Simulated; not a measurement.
# I2Cd4As6, a composed functional: a self-consistent calculation at fixed positions

Program: an electronic-structure code (development build), plane waves with its own PAW datasets. The cell is a slab in vacuum. It was generated, and needn't be a real material.

## Input

Lengths are in Å, energies in eV and positions fractional. Keys for the starting density, mixing and convergence are left out.

```yaml
crystal:
  lattice:
    - [7.908785, 0.0, 0.0]
    - [0.773275, -6.304874, 0.0]
    - [0.0, 0.0, 15.478486]
  atoms:
    - { symbol: I, position: [0.063411, 0.728869, 0.356749] }
    - { symbol: I, position: [0.486991, 0.623671, 0.054951] }
    - { symbol: Cd, position: [0.044331, 0.790106, 0.165999] }
    - { symbol: Cd, position: [0.510448, 0.133521, 0.080607] }
    - { symbol: Cd, position: [0.00723, 0.225199, 0.357467] }
    - { symbol: Cd, position: [0.469586, 0.574298, 0.241689] }
    - { symbol: As, position: [0.698337, 0.034336, 0.172248] }
    - { symbol: As, position: [0.196421, 0.146174, 0.129474] }
    - { symbol: As, position: [0.966431, 0.415916, 0.122284] }
    - { symbol: As, position: [0.546068, 0.9157, 0.286868] }
    - { symbol: As, position: [0.285938, 0.243969, 0.274978] }
    - { symbol: As, position: [0.787482, 0.383359, 0.250985] }
kpoints:
  mp_grid: { grid: [3, 3, 1], shift: [0.5, 0.0, 0.0] }
magnetization:
  spin_polarized: false
scf:
  occupations: { method: fermi_dirac }
  lower_state_search: "off"
hamiltonian:
  pseudopotentials: { kind: paw }
  xc: { exchange: { rpw86: 0.25, slater: 0.75 }, correlation: lda }
basis:
  ecutwfc: 420
```

## Result

- Free energy: -76423.8903 eV per cell, -6368.6575 eV per atom (its zero depends on the PAW datasets)
- Energy extrapolated to zero smearing: -76423.8787 eV per cell
- Valence electrons: 204
- k-points at the start of the run: 5
- Spin: not polarised

Electrons near each atom are the smooth valence density's integral over a sphere (radii in Å: I 1.40, Cd 1.40, As 1.40). The spheres may overlap, only waves up to 11 Å⁻¹ are summed, and the values aren't ionic charges.

| Atom | Electrons |
|---|---|
| I 1 | 15.08 |
| I 2 | 15.09 |
| Cd 3 | 18.70 |
| Cd 4 | 19.07 |
| Cd 5 | 18.74 |
| Cd 6 | 18.87 |
| As 7 | 14.53 |
| As 8 | 14.17 |
| As 9 | 14.08 |
| As 10 | 14.09 |
| As 11 | 14.01 |
| As 12 | 14.04 |

Long-wave Fourier components of the smooth valence density, as its integral over the cell times exp(-iG·r), in electrons:

| h k l | d, Å | Re | Im |
|---|---|---|---|
| 0 0 1 | 15.479 | 43.0 | -158 |
| 1 0 0 | 7.850 | -1.01 | -8.62 |
| 0 0 2 | 7.739 | -61.4 | -39.3 |
| 1 0 1 | 7.001 | -33.1 | -2.86 |
| 1 0 -1 | 7.001 | -23.3 | 6.35 |
| 0 1 0 | 6.305 | 2.42 | -16.2 |
| 0 1 1 | 5.839 | -10.7 | -5.81 |
| 0 1 -1 | 5.839 | 14.7 | -1.67 |
| 1 0 2 | 5.511 | -0.07 | 17.5 |
| 1 0 -2 | 5.511 | -9.41 | -24.0 |
| 1 1 0 | 5.237 | -5.99 | -7.44 |
| 0 0 3 | 5.160 | -0.64 | -8.25 |
| 1 1 1 | 4.960 | -10.2 | 10.0 |
| 1 1 -1 | 4.960 | 0.67 | 0.81 |

This state isn't known to be the ground state.
